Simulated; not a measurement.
# Si2S2Ti2, a composed functional: a self-consistent calculation at fixed positions

Program: an electronic-structure code (development build), plane waves with its own PAW datasets. The cell is a known structure type with other elements put in, then strained and with its atoms displaced. It was generated, and needn't be a real material.

## Input

Lengths are in Å, energies in eV and positions fractional. Keys for the starting density, mixing and convergence are left out.

```yaml
crystal:
  lattice:
    - [3.479583, -0.048685, 0.051397]
    - [-0.048685, 3.480548, -0.046876]
    - [0.116837, -0.106561, 7.802243]
  atoms:
    - { symbol: Si, position: [0.975404, 0.037787, 0.021398], spin: 0.0 }
    - { symbol: Si, position: [0.543701, 0.48668, 0.987698], spin: 0.0 }
    - { symbol: S, position: [0.015041, 0.514768, 0.596144], spin: 0.0 }
    - { symbol: S, position: [0.472415, 0.973528, 0.384242], spin: 0.0 }
    - { symbol: Ti, position: [0.997834, 0.466647, 0.291943], spin: 1.0 }
    - { symbol: Ti, position: [0.455075, 0.961465, 0.73092], spin: 1.0 }
kpoints:
  mp_grid: { grid: [5, 5, 3], shift: [0, 0, 0] }
magnetization:
  spin_polarized: true
scf:
  occupations: { method: fermi_dirac }
hamiltonian:
  pseudopotentials: { kind: paw }
  xc: { exchange: pbe, correlation: pbe, exx: { coeff: 0.13 } }
basis:
  ecutwfc: 420
```

## Result

- Free energy: -8080.6144 eV per cell, -1346.7691 eV per atom (its zero depends on the PAW datasets)
- Energy extrapolated to zero smearing: -8080.5931 eV per cell
- Valence electrons: 44
- k-points at the start of the run: 38
- Spin: collinear, with every site's spin moment under 0.01 μB

Electrons near each atom are the smooth valence density's integral over a sphere (radii in Å: Si 1.40, S 1.32, Ti 1.40). The spheres may overlap, only waves up to 11 Å⁻¹ are summed, and the values aren't ionic charges.

| Atom | Electrons |
|---|---|
| Si 1 | 3.66 |
| Si 2 | 3.65 |
| S 3 | 5.47 |
| S 4 | 5.45 |
| Ti 5 | 10.98 |
| Ti 6 | 10.81 |

Long-wave Fourier components of the smooth valence density, as its integral over the cell times exp(-iG·r), in electrons:

| h k l | d, Å | Re | Im |
|---|---|---|---|
| 0 0 1 | 7.798 | -5.86 | -0.40 |
| 0 0 2 | 3.899 | -10.4 | 2.30 |
| 0 1 0 | 3.479 | -0.14 | 0.57 |
| 1 0 0 | 3.477 | 0.41 | -2.36 |
| 1 0 1 | 3.211 | 0.70 | -9.95 |
| 0 1 -1 | 3.209 | 4.53 | -11.5 |
| 0 1 1 | 3.146 | -1.96 | 9.78 |
| 1 0 -1 | 3.142 | -3.32 | 12.6 |
| 1 0 2 | 2.634 | 0.63 | 2.42 |
| 0 1 -2 | 2.631 | -1.96 | 0.53 |
| 0 0 3 | 2.599 | 9.41 | -1.21 |
| 0 1 2 | 2.562 | -0.25 | -1.57 |
| 1 0 -2 | 2.558 | 1.16 | 1.17 |
| 1 -1 0 | 2.494 | -14.8 | 0.99 |

This state isn't known to be the ground state.
